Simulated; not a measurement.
# LuCdS2, r2SCAN: a self-consistent calculation at fixed positions

Program: an electronic-structure code (development build), plane waves with its own PAW datasets. The cell is a known structure type with other elements put in, at an estimated volume. It was generated, and needn't be a real material.

## Input

Lengths are in Å, energies in eV and positions fractional. Keys for the starting density, mixing and convergence are left out.

```yaml
crystal:
  lattice:
    - [3.737953, 0.0, 0.0]
    - [-1.868976, 3.237168, 0.0]
    - [-1.868976, 1.079056, 6.900712]
  atoms:
    - { symbol: Lu, position: [0.5, 0.5, 0.5] }
    - { symbol: Cd, position: [0.0, 0.0, 0.0] }
    - { symbol: S, position: [0.23369, 0.76631, 0.70107] }
    - { symbol: S, position: [0.76631, 0.23369, 0.29893] }
kpoints:
  mp_grid: { grid: [6, 6, 3], shift: [0.5, 0.5, 0.0] }
magnetization:
  spin_polarized: false
scf:
  occupations: { method: fermi_dirac }
  lower_state_search: "off"
hamiltonian:
  pseudopotentials: { kind: paw }
  xc: r2scan
basis:
  ecutwfc: 500
```

## Result

- Free energy: -24828.8024 eV per cell, -6207.2006 eV per atom (its zero depends on the PAW datasets)
- Energy extrapolated to zero smearing: -24828.7674 eV per cell
- Valence electrons: 57
- k-points at the start of the run: 33
- Spin: not polarised

Electrons near each atom are the smooth valence density's integral over a sphere (radii in Å: Lu 1.40, Cd 1.40, S 1.32). The spheres may overlap, only waves up to 11 Å⁻¹ are summed, and the values aren't ionic charges.

| Atom | Electrons |
|---|---|
| Lu 1 | 23.13 |
| Cd 2 | 18.54 |
| S 3 | 5.52 |
| S 4 | 5.52 |

Long-wave Fourier components of the smooth valence density, as its integral over the cell times exp(-iG·r), in electrons:

| h k l | d, Å | Re | Im |
|---|---|---|---|
| 0 0 1 | 6.901 | -7.71 | 0.00 |
| 0 0 2 | 3.450 | 27.8 | 0.00 |
| 0 1 0 | 3.198 | -3.16 | 0.00 |
| 1 0 0 | 3.198 | -3.16 | 0.00 |
| 1 -1 -1 | 3.198 | -3.16 | 0.00 |
| 0 1 1 | 3.090 | 25.7 | 0.00 |
| 1 -1 0 | 3.090 | 25.7 | 0.00 |
| 1 0 -1 | 3.090 | 25.7 | 0.00 |
| 0 1 -1 | 2.744 | 33.1 | 0.00 |
| 1 0 1 | 2.744 | 33.1 | 0.00 |
| 1 -1 -2 | 2.744 | 33.1 | 0.00 |
| 0 1 2 | 2.550 | -1.64 | 0.00 |
| 1 0 -2 | 2.550 | -1.64 | 0.00 |
| 1 -1 1 | 2.550 | -1.64 | 0.00 |

This state isn't known to be the ground state.
